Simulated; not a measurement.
# O8Th2Si2, PBE: a self-consistent calculation at fixed positions

Program: an electronic-structure code (development build), plane waves with its own PAW datasets. The cell is strained, with displaced atoms. It was generated, and needn't be a real material.

## Input

Lengths are in Å, energies in eV and positions fractional. Keys for the starting density, mixing and convergence are left out.

```yaml
crystal:
  lattice:
    - [-3.552309, 3.525308, 3.148261]
    - [3.547437, -3.521203, 3.13809]
    - [3.552949, 3.521843, -3.143611]
  atoms:
    - { symbol: O, position: [0.531142, 0.353692, 0.180522] }
    - { symbol: O, position: [0.10367, 0.425086, 0.331032] }
    - { symbol: O, position: [0.159142, 0.370323, 0.818768] }
    - { symbol: O, position: [0.110126, 0.829672, 0.702757] }
    - { symbol: O, position: [0.205252, 0.874579, 0.316054] }
    - { symbol: O, position: [0.695699, 0.501129, 0.836342] }
    - { symbol: O, position: [0.507647, 0.876945, 0.633439] }
    - { symbol: O, position: [0.668748, 0.833368, 0.157848] }
    - { symbol: Th, position: [0.001652, 0.98902, 0.002785] }
    - { symbol: Th, position: [0.768558, 0.246335, 0.47621] }
    - { symbol: Si, position: [0.505248, 0.502241, 0.02298] }
    - { symbol: Si, position: [0.22914, 0.754437, 0.491794] }
kpoints:
  mp_grid: { grid: [4, 4, 4], shift: [0.5, 0.5, 0.0] }
magnetization:
  spin_polarized: false
scf:
  occupations: { method: fermi_dirac }
hamiltonian:
  pseudopotentials: { kind: paw }
  xc: pbe
basis:
  ecutwfc: 420
```

## Result

- Free energy: -32291.7824 eV per cell, -2690.9819 eV per atom (its zero depends on the PAW datasets)
- Energy extrapolated to zero smearing: -32291.7824 eV per cell
- Valence electrons: 80
- k-points at the start of the run: 32
- Spin: not polarised

Electrons near each atom are the smooth valence density's integral over a sphere (radii in Å: O 0.95, Th 1.40, Si 1.40). The spheres may overlap, only waves up to 11 Å⁻¹ are summed, and the values aren't ionic charges.

| Atom | Electrons |
|---|---|
| O 1 | 6.00 |
| O 2 | 5.89 |
| O 3 | 5.81 |
| O 4 | 5.87 |
| O 5 | 6.04 |
| O 6 | 5.76 |
| O 7 | 6.09 |
| O 8 | 5.95 |
| Th 9 | 8.66 |
| Th 10 | 8.60 |
| Si 11 | 7.55 |
| Si 12 | 10.31 |

Long-wave Fourier components of the smooth valence density, as its integral over the cell times exp(-iG·r), in electrons:

| h k l | d, Å | Re | Im |
|---|---|---|---|
| 0 0 1 | 5.002 | 0.29 | -1.93 |
| 1 -1 0 | 5.001 | -1.45 | -1.23 |
| 1 0 -1 | 4.710 | -0.75 | 0.64 |
| 0 1 0 | 4.703 | 0.99 | 2.12 |
| 1 0 0 | 4.694 | 3.80 | -0.52 |
| 0 1 -1 | 4.688 | 1.27 | 1.25 |
| 1 -1 -1 | 3.550 | 20.1 | -2.00 |
| 1 -1 1 | 3.524 | 22.1 | -2.74 |
| 1 1 -1 | 3.143 | -5.72 | 3.38 |
| 2 -1 -1 | 2.833 | -4.97 | -6.97 |
| 1 0 -2 | 2.832 | -5.45 | -5.07 |
| 0 1 1 | 2.830 | -5.43 | -2.26 |
| 1 -2 0 | 2.829 | -5.46 | 0.21 |
| 2 -1 0 | 2.823 | -0.31 | 4.82 |

This state isn't known to be the ground state.
